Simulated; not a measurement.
# Br2N2Hf2, PBE: a self-consistent calculation at fixed positions

Program: an electronic-structure code (development build), plane waves with its own PAW datasets. The cell is strained, with displaced atoms. It was generated, and needn't be a real material.

## Input

Lengths are in Å, energies in eV and positions fractional. Keys for the starting density, mixing and convergence are left out.

```yaml
crystal:
  lattice:
    - [4.054393, 0.083968, 0.027762]
    - [0.072635, 3.515156, -0.033354]
    - [0.058296, -0.080967, 8.355008]
  atoms:
    - { symbol: Br, position: [0.255854, 0.227475, 0.335314] }
    - { symbol: Br, position: [0.734499, 0.749549, 0.662456] }
    - { symbol: "N", position: [0.257461, 0.247019, 0.954062] }
    - { symbol: "N", position: [0.761032, 0.7703, 0.038799] }
    - { symbol: Hf, position: [0.260588, 0.746489, 0.098143] }
    - { symbol: Hf, position: [0.747105, 0.262246, 0.897193] }
kpoints:
  mp_grid: { grid: [5, 5, 2], shift: [0.0, 0.5, 0.0] }
magnetization:
  spin_polarized: false
scf:
  occupations: { method: fermi_dirac }
  lower_state_search: "off"
hamiltonian:
  pseudopotentials: { kind: paw }
  xc: pbe
basis:
  ecutwfc: 420
```

## Result

- Free energy: -37786.4914 eV per cell, -6297.7486 eV per atom (its zero depends on the PAW datasets)
- Energy extrapolated to zero smearing: -37786.4914 eV per cell
- Valence electrons: 76
- k-points at the start of the run: 26
- Spin: not polarised

Electrons near each atom are the smooth valence density's integral over a sphere (radii in Å: Br 1.40, N 1.02, Hf 1.40). The spheres may overlap, only waves up to 11 Å⁻¹ are summed, and the values aren't ionic charges.

| Atom | Electrons |
|---|---|
| Br 1 | 6.19 |
| Br 2 | 6.20 |
| N 3 | 5.13 |
| N 4 | 5.13 |
| Hf 5 | 24.43 |
| Hf 6 | 24.47 |

Long-wave Fourier components of the smooth valence density, as its integral over the cell times exp(-iG·r), in electrons:

| h k l | d, Å | Re | Im |
|---|---|---|---|
| 0 0 1 | 8.353 | 42.1 | 0.74 |
| 0 0 2 | 4.177 | 15.7 | 0.64 |
| 1 0 0 | 4.051 | -2.22 | 0.03 |
| 1 0 1 | 3.666 | -28.4 | -0.09 |
| 1 0 -1 | 3.625 | 26.2 | -0.50 |
| 0 1 0 | 3.512 | -0.79 | 0.06 |
| 0 1 -1 | 3.261 | -18.9 | 1.45 |
| 0 1 1 | 3.215 | 16.5 | -0.82 |
| 1 0 2 | 2.929 | -24.5 | -0.01 |
| 1 0 -2 | 2.887 | 24.0 | -1.41 |
| 0 0 3 | 2.784 | -0.83 | -0.04 |
| 0 1 -2 | 2.715 | -38.5 | 1.83 |
| 1 1 0 | 2.710 | 21.3 | -1.42 |
| 0 1 2 | 2.663 | 37.3 | 0.34 |

This state isn't known to be the ground state.
